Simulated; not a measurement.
# CoZn, PBE: a self-consistent calculation at fixed positions

Program: an electronic-structure code (development build), plane waves with its own PAW datasets. The cell is a known structure type with other elements put in, at an estimated volume. It was generated, and needn't be a real material.

## Input

Lengths are in Å, energies in eV and positions fractional. Keys for the starting density, mixing and convergence are left out.

```yaml
crystal:
  lattice:
    - [2.993627, 0.0, 0.0]
    - [0.0, 2.993627, 0.0]
    - [0.0, 0.0, 2.993627]
  atoms:
    - { symbol: Co, position: [0.0, 0.0, 0.0] }
    - { symbol: Zn, position: [0.5, 0.5, 0.5] }
kpoints:
  mp_grid: { grid: [6, 6, 6], shift: [0.5, 0.5, 0.5] }
magnetization:
  spin_polarized: false
scf:
  occupations: { method: fermi_dirac }
  lower_state_search: "off"
hamiltonian:
  pseudopotentials: { kind: paw }
  xc: pbe
basis:
  ecutwfc: 420
```

## Result

- Free energy: -8444.9588 eV per cell, -4222.4794 eV per atom (its zero depends on the PAW datasets)
- Energy extrapolated to zero smearing: -8444.9019 eV per cell
- Valence electrons: 29
- k-points at the start of the run: 10
- Spin: not polarised

Electrons near each atom are the smooth valence density's integral over a sphere (radii in Å: Co 1.39, Zn 1.40). The spheres may overlap, only waves up to 11 Å⁻¹ are summed, and the values aren't ionic charges.

| Atom | Electrons |
|---|---|
| Co 1 | 16.61 |
| Zn 2 | 11.56 |

Long-wave Fourier components of the smooth valence density, as the integral over the cell of the density times exp(-iG·r), in electrons:

| h k l | d, Å | Re | Im |
|---|---|---|---|
| 0 0 1 | 2.994 | 4.16 | 0.00 |
| 0 1 0 | 2.994 | 4.16 | 0.00 |
| 1 0 0 | 2.994 | 4.16 | 0.00 |
| 0 1 1 | 2.117 | 16.7 | 0.00 |
| 0 1 -1 | 2.117 | 16.7 | 0.00 |
| 1 0 1 | 2.117 | 16.7 | 0.00 |
| 1 0 -1 | 2.117 | 16.7 | 0.00 |
| 1 1 0 | 2.117 | 16.7 | 0.00 |
| 1 -1 0 | 2.117 | 16.7 | 0.00 |
| 1 1 1 | 1.728 | 2.78 | 0.00 |
| 1 1 -1 | 1.728 | 2.78 | 0.00 |
| 1 -1 1 | 1.728 | 2.78 | 0.00 |
| 1 -1 -1 | 1.728 | 2.78 | 0.00 |
| 0 0 2 | 1.497 | 11.9 | 0.00 |

This state isn't known to be the ground state. Spin polarisation was switched off, and a magnetic state may lie much lower.
